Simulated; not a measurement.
# CsCl, PBE: a self-consistent calculation at fixed positions

Program: an electronic-structure code (development build), plane waves with its own PAW datasets. The cell is a known structure type with other elements put in, at an estimated volume. It was generated, and needn't be a real material.

## Input

Lengths are in Å, energies in eV and positions fractional. Keys for the starting density, mixing and convergence are left out.

```yaml
crystal:
  lattice:
    - [4.218996, 0.0, 0.0]
    - [0.0, 4.218996, 0.0]
    - [0.0, 0.0, 4.218996]
  atoms:
    - { symbol: Cs, position: [0.0, 0.0, 0.0] }
    - { symbol: Cl, position: [0.5, 0.5, 0.5] }
kpoints:
  mp_grid: { grid: [4, 4, 4], shift: [0.5, 0.5, 0.5] }
magnetization:
  spin_polarized: false
scf:
  occupations: { method: fermi_dirac }
  lower_state_search: "off"
hamiltonian:
  pseudopotentials: { kind: paw }
  xc: pbe
basis:
  ecutwfc: 420
```

## Result

- Free energy: -6754.1341 eV per cell, -3377.0671 eV per atom (its zero depends on the PAW datasets)
- Energy extrapolated to zero smearing: -6754.1341 eV per cell
- Valence electrons: 16
- k-points at the start of the run: 4
- Spin: not polarised

Electrons near each atom are the smooth valence density's integral over a sphere (radii in Å: Cs 1.40, Cl 1.28). The spheres may overlap, only waves up to 11 Å⁻¹ are summed, and the values aren't ionic charges.

| Atom | Electrons |
|---|---|
| Cs 1 | 6.68 |
| Cl 2 | 6.20 |

Long-wave Fourier components of the smooth valence density, as its integral over the cell times exp(-iG·r), in electrons:

| h k l | d, Å | Re | Im |
|---|---|---|---|
| 0 0 1 | 4.219 | -0.18 | 0.00 |
| 0 1 0 | 4.219 | -0.18 | 0.00 |
| 1 0 0 | 4.219 | -0.18 | 0.00 |
| 0 1 1 | 2.983 | 6.48 | 0.00 |
| 0 1 -1 | 2.983 | 6.48 | 0.00 |
| 1 0 1 | 2.983 | 6.48 | 0.00 |
| 1 0 -1 | 2.983 | 6.48 | 0.00 |
| 1 1 0 | 2.983 | 6.48 | 0.00 |
| 1 -1 0 | 2.983 | 6.48 | 0.00 |
| 1 1 1 | 2.436 | -0.64 | 0.00 |
| 1 1 -1 | 2.436 | -0.64 | 0.00 |
| 1 -1 1 | 2.436 | -0.64 | 0.00 |
| 1 -1 -1 | 2.436 | -0.64 | 0.00 |
| 0 0 2 | 2.110 | 2.49 | 0.00 |

This state isn't known to be the ground state.
